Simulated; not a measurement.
# O6W2, a composed functional: a self-consistent calculation at fixed positions

Program: an electronic-structure code (development build), plane waves with its own PAW datasets. The cell is strained, with displaced atoms. It was generated, and needn't be a real material.

## Input

Lengths are in Å, energies in eV and positions fractional. Keys for the starting density, mixing and convergence are left out.

```yaml
crystal:
  lattice:
    - [5.4217664, 0.01586183, 0.03762864]
    - [0.01586183, 5.34870434, -0.009642]
    - [0.02535431, -0.00649682, 3.71191482]
  atoms:
    - { symbol: O, position: [0.25091428, 0.24545233, 0.48215789] }
    - { symbol: O, position: [0.74509954, 0.75334002, 0.51574783] }
    - { symbol: W, position: [0.25043903, 0.24349419, 0.92854241] }
    - { symbol: W, position: [0.74699762, 0.74892438, 0.08169709] }
    - { symbol: O, position: [0.99405256, 0.00185231, 0.99026002] }
    - { symbol: O, position: [0.49771621, 0.00352508, 7.878e-05] }
    - { symbol: O, position: [0.49851921, 0.50179387, 0.99144006] }
    - { symbol: O, position: [0.99740682, 0.50563417, 0.00170996] }
kpoints:
  mp_grid: { grid: [4, 4, 5], shift: [0.5, 0.0, 0.0] }
magnetization:
  spin_polarized: false
scf:
  occupations: { method: fermi_dirac }
  lower_state_search: "off"
hamiltonian:
  pseudopotentials: { kind: paw }
  xc: { exchange: b88, correlation: vwn5 }
basis:
  ecutwfc: 420
```

## Result

- Free energy: -24478.7930 eV per cell, -3059.8491 eV per atom (its zero depends on the PAW datasets)
- Energy extrapolated to zero smearing: -24478.7924 eV per cell
- Valence electrons: 64
- k-points at the start of the run: 40
- Spin: not polarised

Electrons near each atom are the smooth valence density's integral over a sphere (radii in Å: O 0.95, W 1.40). The spheres may overlap, only waves up to 11 Å⁻¹ are summed, and the values aren't ionic charges.

| Atom | Electrons |
|---|---|
| O 1 | 6.01 |
| O 2 | 6.07 |
| W 3 | 13.87 |
| W 4 | 14.05 |
| O 5 | 5.82 |
| O 6 | 5.85 |
| O 7 | 5.81 |
| O 8 | 5.82 |

Long-wave Fourier components of the smooth valence density, as its integral over the cell times exp(-iG·r), in electrons:

| h k l | d, Å | Re | Im |
|---|---|---|---|
| 1 0 0 | 5.421 | -0.43 | 0.15 |
| 0 1 0 | 5.349 | 0.62 | 0.07 |
| 1 1 0 | 3.819 | -27.6 | -0.47 |
| 1 -1 0 | 3.796 | 27.5 | -0.31 |
| 0 0 1 | 3.712 | 25.4 | -0.04 |
| 1 0 1 | 3.083 | 5.89 | -0.04 |
| 0 1 -1 | 3.054 | -5.82 | -0.38 |
| 0 1 1 | 3.044 | 5.80 | 0.09 |
| 1 0 -1 | 3.043 | -5.76 | -0.10 |
| 2 0 0 | 2.711 | -4.18 | 0.26 |
| 0 2 0 | 2.674 | -4.06 | -1.36 |
| 1 1 1 | 2.671 | -2.68 | 0.93 |
| 1 -1 1 | 2.670 | 2.77 | -0.26 |
| 1 1 -1 | 2.652 | -2.66 | -0.96 |

This state isn't known to be the ground state.
